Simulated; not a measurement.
# In8S8, PBE: a self-consistent calculation at fixed positions

Program: an electronic-structure code (development build), plane waves with its own PAW datasets. The cell is a slab in vacuum. It was generated, and needn't be a real material.

## Input

Lengths are in Å, energies in eV and positions fractional. Keys for the starting density, mixing and convergence are left out.

```yaml
crystal:
  lattice:
    - [3.707022, 0.0, 0.0]
    - [0.08247, -3.826279, 0.0]
    - [0.0, 0.0, 35.61101573]
  atoms:
    - { symbol: In, position: [0.032735, 0.984726, 0.31226992] }
    - { symbol: In, position: [0.990045, 0.999716, 0.61119724] }
    - { symbol: In, position: [0.416845, 0.565113, 0.46167284] }
    - { symbol: In, position: [0.359722, 0.571098, 0.76097755] }
    - { symbol: In, position: [0.922462, 0.045998, 0.2384848] }
    - { symbol: In, position: [0.887644, 0.064022, 0.53888377] }
    - { symbol: In, position: [0.545204, 0.463228, 0.38949034] }
    - { symbol: In, position: [0.495943, 0.514462, 0.68951623] }
    - { symbol: S, position: [0.993687, 0.004682, 0.38281534] }
    - { symbol: S, position: [0.949218, 0.037318, 0.68159274] }
    - { symbol: S, position: [0.46207, 0.5008, 0.23152202] }
    - { symbol: S, position: [0.429526, 0.535701, 0.53311779] }
    - { symbol: S, position: [0.946802, 0.008874, 0.4665479] }
    - { symbol: S, position: [0.916843, 0.040522, 0.76847798] }
    - { symbol: S, position: [0.50697, 0.501357, 0.31653151] }
    - { symbol: S, position: [0.453181, 0.540483, 0.61810746] }
kpoints:
  mp_grid: { grid: [5, 5, 1], shift: [0.0, 0.5, 0.0] }
magnetization:
  spin_polarized: false
scf:
  occupations: { method: fermi_dirac }
hamiltonian:
  pseudopotentials: { kind: paw }
  xc: pbe
basis:
  ecutwfc: 420
```

## Result

- Free energy: -52002.3524 eV per cell, -3250.1470 eV per atom (its zero depends on the PAW datasets)
- Energy extrapolated to zero smearing: -52002.3001 eV per cell
- Valence electrons: 152
- k-points at the start of the run: 13
- Spin: not polarised

Electrons near each atom are the smooth valence density's integral over a sphere (radii in Å: In 1.40, S 1.32). The spheres may overlap, only waves up to 11 Å⁻¹ are summed, and the values aren't ionic charges.

| Atom | Electrons |
|---|---|
| In 1 | 11.59 |
| In 2 | 11.63 |
| In 3 | 11.63 |
| In 4 | 11.51 |
| In 5 | 11.48 |
| In 6 | 11.60 |
| In 7 | 11.61 |
| In 8 | 11.61 |
| S 9 | 5.48 |
| S 10 | 5.45 |
| S 11 | 5.33 |
| S 12 | 5.46 |
| S 13 | 5.47 |
| S 14 | 5.34 |
| S 15 | 5.42 |
| S 16 | 5.46 |

Long-wave Fourier components of the smooth valence density, as its integral over the cell times exp(-iG·r), in electrons:

| h k l | d, Å | Re | Im |
|---|---|---|---|
| 0 0 1 | 35.611 | -76.9 | 0.13 |
| 0 0 2 | 17.805 | -23.8 | -0.06 |
| 0 0 3 | 11.870 | 15.9 | -0.28 |
| 0 0 4 | 8.903 | 19.8 | 0.36 |
| 0 0 5 | 7.122 | 0.49 | 0.08 |
| 0 0 6 | 5.935 | -13.0 | -0.23 |
| 0 0 7 | 5.087 | -11.5 | -0.32 |
| 0 0 8 | 4.451 | 8.55 | 0.39 |
| 0 0 9 | 3.957 | 15.3 | 0.50 |
| 0 1 0 | 3.826 | 0.75 | 0.69 |
| 0 1 1 | 3.804 | -5.53 | -10.3 |
| 0 1 -1 | 3.804 | 4.77 | 10.3 |
| 0 1 2 | 3.741 | -1.25 | -9.36 |
| 0 1 -2 | 3.741 | 1.17 | 7.80 |

This state isn't known to be the ground state.
